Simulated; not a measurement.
# CmAs, PBE: a self-consistent calculation at fixed positions

Program: an electronic-structure code (development build), plane waves with its own PAW datasets. The cell is disordered. It was generated, and needn't be a real material.

## Input

Lengths are in Å, energies in eV and positions fractional. Keys for the starting density, mixing and convergence are left out.

```yaml
crystal:
  lattice:
    - [3.439442, 0.228358, 0.3707]
    - [-0.251582, 4.013389, 0.356248]
    - [0.407778, -0.110904, 3.877869]
  atoms:
    - { symbol: Cm, position: [0.208476, 0.486222, 0.303204] }
    - { symbol: As, position: [0.806906, 0.94158, 0.852373] }
kpoints:
  mp_grid: { grid: [5, 5, 5], shift: [0.0, 0.5, 0.5] }
magnetization:
  spin_polarized: false
scf:
  occupations: { method: fermi_dirac }
  lower_state_search: "off"
hamiltonian:
  pseudopotentials: { kind: paw }
  xc: pbe
basis:
  ecutwfc: 420
```

## Result

- Free energy: -21047.7126 eV per cell, -10523.8563 eV per atom (its zero depends on the PAW datasets)
- Energy extrapolated to zero smearing: -21047.3859 eV per cell
- Valence electrons: 33
- k-points at the start of the run: 63
- Spin: not polarised

Electrons near each atom are the smooth valence density's integral over a sphere (radii in Å: Cm 1.40, As 1.40). The spheres may overlap, only waves up to 11 Å⁻¹ are summed, and the values aren't ionic charges.

| Atom | Electrons |
|---|---|
| Cm 1 | 15.45 |
| As 2 | 13.97 |

Long-wave Fourier components of the smooth valence density, as its integral over the cell times exp(-iG·r), in electrons:

| h k l | d, Å | Re | Im |
|---|---|---|---|
| 0 1 0 | 4.031 | -1.18 | 3.23 |
| 0 0 1 | 3.810 | 3.07 | -1.94 |
| 1 0 0 | 3.391 | 6.64 | -0.20 |
| 1 0 1 | 2.843 | -14.4 | 8.87 |
| 0 1 1 | 2.843 | 4.85 | 18.1 |
| 0 1 -1 | 2.701 | 11.3 | -12.8 |
| 1 1 0 | 2.598 | -2.89 | 16.7 |
| 1 -1 0 | 2.592 | 4.55 | 14.8 |
| 1 1 1 | 2.369 | 0.55 | 5.04 |
| 1 0 -1 | 2.306 | 13.6 | 6.20 |
| 1 -1 1 | 2.281 | 5.20 | 6.76 |
| 1 -1 -1 | 2.028 | 2.14 | -3.36 |
| 0 2 0 | 2.016 | 10.8 | 5.74 |
| 1 1 -1 | 1.977 | 1.31 | 0.77 |

This state isn't known to be the ground state.
